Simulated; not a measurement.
# Ir2Si2Y, PBE with spin-orbit coupling: a self-consistent calculation at fixed positions

Program: an electronic-structure code (development build), plane waves with its own PAW datasets. The cell is a known structure type with other elements put in, then strained and with its atoms displaced. It was generated, and needn't be a real material.

## Input

Lengths are in Å, energies in eV and positions fractional. Keys for the starting density, mixing and convergence are left out.

```yaml
crystal:
  lattice:
    - [-0.058041, 4.099729, 0.030601]
    - [4.096836, -0.058041, -0.0356]
    - [2.062276, 1.983987, -4.793784]
  atoms:
    - { symbol: Ir, position: [0.763085, 0.283513, 0.491571], spin: 1, spin_axis: [0.36939, 0.35536, -0.85864] }
    - { symbol: Ir, position: [0.251283, 0.756903, 0.489073], spin: 1, spin_axis: [0.36939, 0.35536, -0.85864] }
    - { symbol: Si, position: [0.387318, 0.354585, 0.253147] }
    - { symbol: Si, position: [0.665036, 0.635443, 0.740684] }
    - { symbol: "Y", position: [0.984812, 0.021896, 0.999308] }
kpoints:
  mp_grid: { grid: [5, 5, 4], shift: [0.0, 0.0, 0.0] }
magnetization:
  noncollinear: true
  spin_orbit: true
scf:
  occupations: { method: fermi_dirac, width: 0.0194 }
hamiltonian:
  pseudopotentials: { kind: paw_fr }
  xc: pbe
basis:
  ecutwfc: 420
```

## Result

- Free energy: -29059.9606 eV per cell, -5811.9921 eV per atom (its zero depends on the PAW datasets)
- Energy extrapolated to zero smearing: -29059.9592 eV per cell
- Valence electrons: 53
- k-points at the start of the run: 100
- Spin: spinor wavefunctions, with every site's spin moment under 0.01 μB

Electrons near each atom are the smooth valence density's integral over a sphere (radii in Å: Ir 1.40, Si 1.40, Y 1.40). The spheres may overlap, only waves up to 11 Å⁻¹ are summed, and the values aren't ionic charges.

| Atom | Electrons |
|---|---|
| Ir 1 | 16.38 |
| Ir 2 | 16.42 |
| Si 3 | 4.30 |
| Si 4 | 4.22 |
| Y 5 | 8.93 |

Long-wave Fourier components of the smooth valence density, as its integral over the cell times exp(-iG·r), in electrons:

| h k l | d, Å | Re | Im |
|---|---|---|---|
| 0 0 1 | 4.790 | -19.5 | -1.63 |
| 0 1 1 | 3.789 | 6.06 | -1.18 |
| 1 0 0 | 3.788 | 5.20 | 0.99 |
| 1 0 1 | 3.748 | 2.83 | 1.04 |
| 0 1 0 | 3.742 | 2.25 | -0.72 |
| 1 -1 0 | 2.938 | -12.5 | -0.90 |
| 1 1 1 | 2.857 | -12.0 | 1.70 |
| 0 1 2 | 2.540 | 3.39 | -0.46 |
| 1 0 -1 | 2.537 | 4.64 | 0.26 |
| 1 -1 -1 | 2.531 | 20.4 | 1.36 |
| 1 0 2 | 2.501 | 5.71 | 0.38 |
| 0 1 -1 | 2.497 | 6.13 | -0.78 |
| 1 -1 1 | 2.479 | 19.6 | 3.27 |
| 1 1 2 | 2.456 | 19.6 | -0.93 |

This state isn't known to be the ground state.
